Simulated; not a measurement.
# Ni2S2O4Cl6, a composed functional: a self-consistent calculation at fixed positions

Program: an electronic-structure code (development build), plane waves with its own PAW datasets. The cell is a known structure type with other elements put in, at an estimated volume. It was generated, and needn't be a real material.

## Input

Lengths are in Å, energies in eV and positions fractional. Keys for the starting density, mixing and convergence are left out.

```yaml
crystal:
  lattice:
    - [6.20582173, 0.0, 0.0]
    - [-2.43066011, 6.95994728, 0.0]
    - [-2.24146736, -1.39116466, 7.38123728]
  atoms:
    - { symbol: Ni, position: [0.29391, 0.80173, 0.15625] }
    - { symbol: Ni, position: [0.70609, 0.19827, 0.84375] }
    - { symbol: S, position: [0.38633, 0.75372, 0.77283] }
    - { symbol: S, position: [0.61367, 0.24628, 0.22717] }
    - { symbol: O, position: [0.382, 0.7677, 0.9637] }
    - { symbol: O, position: [0.618, 0.2323, 0.0363] }
    - { symbol: O, position: [0.5814, 0.9379, 0.7692] }
    - { symbol: O, position: [0.4186, 0.0621, 0.2308] }
    - { symbol: Cl, position: [0.46215, 0.67201, 0.35508] }
    - { symbol: Cl, position: [0.53785, 0.32799, 0.64492] }
    - { symbol: Cl, position: [0.91884, 0.71687, 0.08914] }
    - { symbol: Cl, position: [0.08116, 0.28313, 0.91086] }
    - { symbol: Cl, position: [0.07711, 0.79712, 0.63785] }
    - { symbol: Cl, position: [0.92289, 0.20288, 0.36215] }
kpoints:
  mp_grid: { grid: [3, 3, 3], shift: [0.5, 0.5, 0.5] }
magnetization:
  spin_polarized: false
scf:
  occupations: { method: cold, width: 0.0325 }
  lower_state_search: "off"
hamiltonian:
  pseudopotentials: { kind: paw }
  xc: { exchange: { b88: 0.69, rpbe: 0.31 }, correlation: lyp }
basis:
  ecutwfc: 420
```

## Result

- Free energy: -22289.6553 eV per cell, -1592.1182 eV per atom (its zero depends on the PAW datasets)
- Energy extrapolated to zero smearing: -22289.6556 eV per cell
- Valence electrons: 114
- k-points at the start of the run: 14
- Spin: not polarised

Electrons near each atom are the smooth valence density's integral over a sphere (radii in Å: Ni 1.38, S 1.32, O 0.95, Cl 1.28). The spheres may overlap, only waves up to 11 Å⁻¹ are summed, and the values aren't ionic charges.

| Atom | Electrons |
|---|---|
| Ni 1 | 18.52 |
| Ni 2 | 18.52 |
| S 3 | 7.46 |
| S 4 | 7.46 |
| O 5 | 5.95 |
| O 6 | 5.95 |
| O 7 | 5.92 |
| O 8 | 5.92 |
| Cl 9 | 6.19 |
| Cl 10 | 6.19 |
| Cl 11 | 6.20 |
| Cl 12 | 6.20 |
| Cl 13 | 6.25 |
| Cl 14 | 6.25 |

Long-wave Fourier components of the smooth valence density, as its integral over the cell times exp(-iG·r), in electrons:

| h k l | d, Å | Re | Im |
|---|---|---|---|
| 0 0 1 | 7.381 | 27.5 | 0.00 |
| 0 1 0 | 6.840 | 17.8 | 0.00 |
| 0 1 -1 | 5.556 | -8.61 | 0.00 |
| 1 0 0 | 5.532 | -24.1 | 0.00 |
| 1 -1 0 | 5.372 | -48.8 | 0.00 |
| 1 0 -1 | 5.353 | 13.0 | 0.00 |
| 1 -1 -1 | 4.755 | -18.0 | 0.00 |
| 0 1 1 | 4.609 | 22.8 | 0.00 |
| 1 -1 1 | 4.022 | -29.4 | 0.00 |
| 1 0 1 | 3.859 | -25.0 | 0.00 |
| 1 1 -1 | 3.825 | 20.6 | 0.00 |
| 0 0 2 | 3.691 | -17.8 | 0.00 |
| 1 1 0 | 3.690 | 30.4 | 0.00 |
| 1 0 -2 | 3.680 | 34.7 | 0.00 |

This state isn't known to be the ground state.
